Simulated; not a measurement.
# Fe2Sb2, a composed functional: a self-consistent calculation at fixed positions

Program: an electronic-structure code (development build), plane waves with its own PAW datasets. The cell is strained, with displaced atoms. It was generated, and needn't be a real material.

## Input

Lengths are in Å, energies in eV and positions fractional. Keys for the starting density, mixing and convergence are left out.

```yaml
crystal:
  lattice:
    - [2.072324, 3.519241, 0.044594]
    - [-2.044558, 3.50321, -0.008951]
    - [0.067656, 0.026002, 5.083033]
  atoms:
    - { symbol: Fe, position: [0.025737, 0.991523, 0.99291] }
    - { symbol: Fe, position: [0.014133, 0.017702, 0.514755] }
    - { symbol: Sb, position: [0.323076, 0.355388, 0.263475] }
    - { symbol: Sb, position: [0.69192, 0.680269, 0.749925] }
kpoints:
  mp_grid: { grid: [5, 5, 4], shift: [0.5, 0.0, 0.5] }
magnetization:
  spin_polarized: false
scf:
  occupations: { method: fermi_dirac }
  lower_state_search: "off"
hamiltonian:
  pseudopotentials: { kind: paw }
  xc:
    exchange: { pbe: { weight: 1.0, kappa: 0.531, mu: 0.2587 } }
    correlation: { pbe: { weight: 1.0, beta: 0.0663 } }
basis:
  ecutwfc: 420
```

## Result

- Free energy: -21990.7745 eV per cell, -5497.6936 eV per atom (its zero depends on the PAW datasets)
- Energy extrapolated to zero smearing: -21990.6711 eV per cell
- Valence electrons: 62
- k-points at the start of the run: 50
- Spin: not polarised

Electrons near each atom are the smooth valence density's integral over a sphere (radii in Å: Fe 1.40, Sb 1.40). The spheres may overlap, only waves up to 11 Å⁻¹ are summed, and the values aren't ionic charges.

| Atom | Electrons |
|---|---|
| Fe 1 | 15.82 |
| Fe 2 | 15.91 |
| Sb 3 | 13.17 |
| Sb 4 | 13.22 |

Long-wave Fourier components of the smooth valence density, as its integral over the cell times exp(-iG·r), in electrons:

| h k l | d, Å | Re | Im |
|---|---|---|---|
| 0 0 1 | 5.082 | -0.98 | 1.98 |
| 1 0 0 | 3.563 | 16.8 | -2.75 |
| 0 1 0 | 3.539 | 14.5 | 0.47 |
| 1 1 0 | 3.511 | 13.3 | -2.01 |
| 1 0 1 | 2.956 | -15.5 | 2.13 |
| 0 1 -1 | 2.928 | 15.1 | -0.74 |
| 1 1 1 | 2.902 | 14.7 | -0.34 |
| 0 1 1 | 2.881 | -13.8 | 5.58 |
| 1 0 -1 | 2.880 | 15.7 | -2.44 |
| 1 1 -1 | 2.875 | -13.5 | 1.08 |
| 0 0 2 | 2.541 | 5.17 | 0.31 |
| 1 0 2 | 2.096 | 23.1 | -3.80 |
| 0 1 -2 | 2.081 | 22.9 | 0.17 |
| 1 1 2 | 2.068 | 22.6 | -4.89 |

This state isn't known to be the ground state.
